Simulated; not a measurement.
# Fe2Cl4, r2SCAN: a self-consistent calculation at fixed positions

Program: an electronic-structure code (development build), plane waves with its own PAW datasets. The cell is a known structure type with other elements put in, at an estimated volume. It was generated, and needn't be a real material.

## Input

Lengths are in Å, energies in eV and positions fractional. Keys for the starting density, mixing and convergence are left out.

```yaml
crystal:
  lattice:
    - [5.96540199, 0.0, 0.0]
    - [0.0, 5.96540199, 0.0]
    - [0.0, 0.0, 3.921367]
  atoms:
    - { symbol: Fe, position: [0.0, 0.0, 0.0], spin: 4.0 }
    - { symbol: Fe, position: [0.5, 0.5, 0.5], spin: -4.0 }
    - { symbol: Cl, position: [0.304, 0.304, 0.0] }
    - { symbol: Cl, position: [0.696, 0.696, 0.0] }
    - { symbol: Cl, position: [0.804, 0.196, 0.5] }
    - { symbol: Cl, position: [0.196, 0.804, 0.5] }
kpoints:
  mp_grid: { grid: [3, 3, 5], shift: [0.0, 0.0, 0.0] }
magnetization:
  spin_polarized: true
scf:
  occupations: { method: fermi_dirac }
hamiltonian:
  pseudopotentials: { kind: paw }
  xc: r2scan
basis:
  ecutwfc: 500
```

## Result

- Free energy: -13312.0672 eV per cell, -2218.6779 eV per atom (its zero depends on the PAW datasets)
- Energy extrapolated to zero smearing: -13312.0647 eV per cell
- Valence electrons: 60
- k-points at the start of the run: 12
- Spin: collinear
- Total spin moment of the cell: about 0.0 μB

Electrons near each atom are the smooth valence density's integral over a sphere (radii in Å: Fe 1.40, Cl 1.28). The spheres may overlap, only waves up to 11 Å⁻¹ are summed, and the values aren't ionic charges. The spin moments are the program's own, from other spheres that don't overlap.

| Atom | Electrons | Spin moment, μB |
|---|---|---|
| Fe 1 | 14.82 | 3.59 |
| Fe 2 | 14.82 | -3.59 |
| Cl 3 | 6.24 | -0.02 |
| Cl 4 | 6.24 | -0.02 |
| Cl 5 | 6.24 | 0.02 |
| Cl 6 | 6.24 | 0.02 |

Long-wave Fourier components of the smooth valence density, as the integral over the cell of the density times exp(-iG·r), in electrons:

| h k l | d, Å | Re | Im |
|---|---|---|---|
| 1 1 0 | 4.218 | 28.1 | 0.00 |
| 1 -1 0 | 4.218 | 28.1 | 0.00 |
| 0 1 1 | 3.277 | 18.2 | 0.00 |
| 0 1 -1 | 3.277 | 18.2 | 0.00 |
| 1 0 1 | 3.277 | 18.2 | 0.00 |
| 1 0 -1 | 3.277 | 18.2 | 0.00 |
| 0 2 0 | 2.983 | 11.8 | 0.00 |
| 2 0 0 | 2.983 | 11.8 | 0.00 |
| 1 1 1 | 2.872 | -11.6 | 0.00 |
| 1 1 -1 | 2.872 | -11.6 | 0.00 |
| 1 -1 1 | 2.872 | 11.6 | 0.00 |
| 1 -1 -1 | 2.872 | 11.6 | 0.00 |
| 1 2 0 | 2.668 | 7.04 | 0.00 |
| 1 -2 0 | 2.668 | -7.04 | 0.00 |

This state isn't known to be the ground state.
